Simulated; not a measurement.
# Ag2Be4, a composed functional: a self-consistent calculation at fixed positions

Program: an electronic-structure code (development build), plane waves with its own PAW datasets. The cell is strained, with displaced atoms. It was generated, and needn't be a real material.

## Input

Lengths are in Å, energies in eV and positions fractional. Keys for the starting density, mixing and convergence are left out.

```yaml
crystal:
  lattice:
    - [0.005831, 3.104115, 3.130414]
    - [3.13413, 0.016519, 3.119726]
    - [3.166207, 3.125504, -0.015558]
  atoms:
    - { symbol: Ag, position: [0.987656, 0.023287, 0.010785] }
    - { symbol: Ag, position: [0.2409, 0.25134, 0.241059] }
    - { symbol: Be, position: [0.643354, 0.619146, 0.606018] }
    - { symbol: Be, position: [0.123548, 0.641095, 0.64918] }
    - { symbol: Be, position: [0.608879, 0.619983, 0.120473] }
    - { symbol: Be, position: [0.643603, 0.141622, 0.584821] }
kpoints:
  mp_grid: { grid: [3, 3, 3], shift: [0, 0, 0] }
magnetization:
  spin_polarized: false
scf:
  occupations: { method: fermi_dirac, width: 0.0513 }
hamiltonian:
  pseudopotentials: { kind: paw }
  xc: { preset: r2scan0, exx: 0.314 }
basis:
  ecutwfc: 500
```

## Result

The hybrid ran on the mesh above. Its free energy and density were then corrected to a 5×5×5 mesh, by adding the change that an r2SCAN run showed between the two meshes.

- Free energy: -15579.2263 eV per cell, -2596.5377 eV per atom (its zero depends on the PAW datasets)
- Valence electrons: 46
- k-points at the start of the run: 14
- Spin: not polarised

Electrons near each atom are the smooth valence density's integral over a sphere (radii in Å: Ag 1.40, Be 1.31). The spheres may overlap, only waves up to 11 Å⁻¹ are summed, and the values aren't ionic charges.

| Atom | Electrons |
|---|---|
| Ag 1 | 18.51 |
| Ag 2 | 18.51 |
| Be 3 | 2.22 |
| Be 4 | 2.25 |
| Be 5 | 2.26 |
| Be 6 | 2.30 |

Long-wave Fourier components of the smooth valence density, as its integral over the cell times exp(-iG·r), in electrons:

| h k l | d, Å | Re | Im |
|---|---|---|---|
| 0 0 1 | 3.639 | 13.6 | -14.1 |
| 1 1 1 | 3.615 | 11.3 | 11.0 |
| 1 0 0 | 3.606 | 13.8 | -11.7 |
| 0 1 0 | 3.590 | 12.6 | -15.0 |
| 0 1 1 | 3.147 | -0.50 | -3.38 |
| 1 1 0 | 3.133 | 0.26 | -1.54 |
| 1 0 1 | 3.106 | 0.20 | -1.35 |
| 1 0 -1 | 2.229 | 19.1 | 1.26 |
| 1 1 2 | 2.224 | 18.8 | -0.47 |
| 1 2 1 | 2.211 | 18.6 | -1.75 |
| 0 1 -1 | 2.208 | 18.9 | -1.31 |
| 2 1 1 | 2.204 | 18.8 | 1.01 |
| 1 -1 0 | 2.197 | 18.6 | 2.67 |
| 0 1 2 | 1.906 | 6.63 | 5.51 |

This state isn't known to be the ground state.
